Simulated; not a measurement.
# O6W2, r2SCAN +U: a self-consistent calculation at fixed positions

Program: an electronic-structure code (development build), plane waves with its own PAW datasets. The cell is strained, with displaced atoms. It was generated, and needn't be a real material.

## Input

Lengths are in Å, energies in eV and positions fractional. Keys for the starting density, mixing and convergence are left out.

```yaml
crystal:
  lattice:
    - [5.6385509, 0.02489346, -0.02390164]
    - [0.02489346, 5.64939953, -0.04349793]
    - [-0.01610501, -0.02930906, 3.87052445]
  atoms:
    - { symbol: O, position: [0.25405793, 0.2439179, 0.49238179] }
    - { symbol: O, position: [0.74769772, 0.75202332, 0.51370897] }
    - { symbol: W, position: [0.24458233, 0.24999155, 0.9256233] }
    - { symbol: W, position: [0.75099935, 0.75069504, 0.06901729] }
    - { symbol: O, position: [0.99133617, 0.99351169, 0.99274321] }
    - { symbol: O, position: [0.49017965, 0.00345095, 0.00982395] }
    - { symbol: O, position: [0.49515809, 0.50537758, 0.99451655] }
    - { symbol: O, position: [0.99594199, 0.50512519, 0.00243344] }
kpoints:
  mp_grid: { grid: [3, 3, 5], shift: [0.0, 0.5, 0.0] }
magnetization:
  spin_polarized: true
  magnetic_field: -191.97
scf:
  occupations: { method: fermi_dirac, width: 0.0118 }
hamiltonian:
  pseudopotentials: { kind: paw }
  xc: r2scan
  hubbard:
    projectors: all-electron-ortho-atomic
    sites: [{ species: W, l: d, u_eff: 1.66 }]
basis:
  ecutwfc: 500
```

## Result

- Free energy: -24203.4129 eV per cell, -3025.4266 eV per atom (its zero depends on the PAW datasets)
- Energy extrapolated to zero smearing: -24203.4129 eV per cell
- Valence electrons: 64
- k-points at the start of the run: 23
- Spin: collinear, with every site's spin moment under 0.01 μB

Electrons near each atom are the smooth valence density's integral over a sphere (radii in Å: O 0.95, W 1.40). The spheres may overlap, only waves up to 11 Å⁻¹ are summed, and the values aren't ionic charges.

| Atom | Electrons |
|---|---|
| O 1 | 5.90 |
| O 2 | 5.86 |
| W 3 | 13.09 |
| W 4 | 13.07 |
| O 5 | 5.70 |
| O 6 | 5.69 |
| O 7 | 5.68 |
| O 8 | 5.72 |

Long-wave Fourier components of the smooth valence density, as the integral over the cell of the density times exp(-iG·r), in electrons:

| h k l | d, Å | Re | Im |
|---|---|---|---|
| 0 1 0 | 5.649 | 0.33 | 0.51 |
| 1 0 0 | 5.638 | 0.19 | -0.04 |
| 1 1 0 | 4.008 | -28.2 | 0.04 |
| 1 -1 0 | 3.973 | 28.0 | -0.26 |
| 0 0 1 | 3.870 | 26.1 | 0.48 |
| 0 1 -1 | 3.216 | -6.24 | 0.67 |
| 1 0 -1 | 3.203 | -5.53 | -0.30 |
| 1 0 1 | 3.179 | 6.41 | 0.41 |
| 0 1 1 | 3.170 | 5.73 | 0.31 |
| 0 2 0 | 2.824 | -4.49 | -0.57 |
| 2 0 0 | 2.819 | -4.50 | 1.25 |
| 1 1 -1 | 2.808 | -3.25 | -0.10 |
| 1 -1 1 | 2.779 | 2.93 | 1.07 |
| 1 -1 -1 | 2.766 | 3.21 | -0.98 |

This state isn't known to be the ground state.
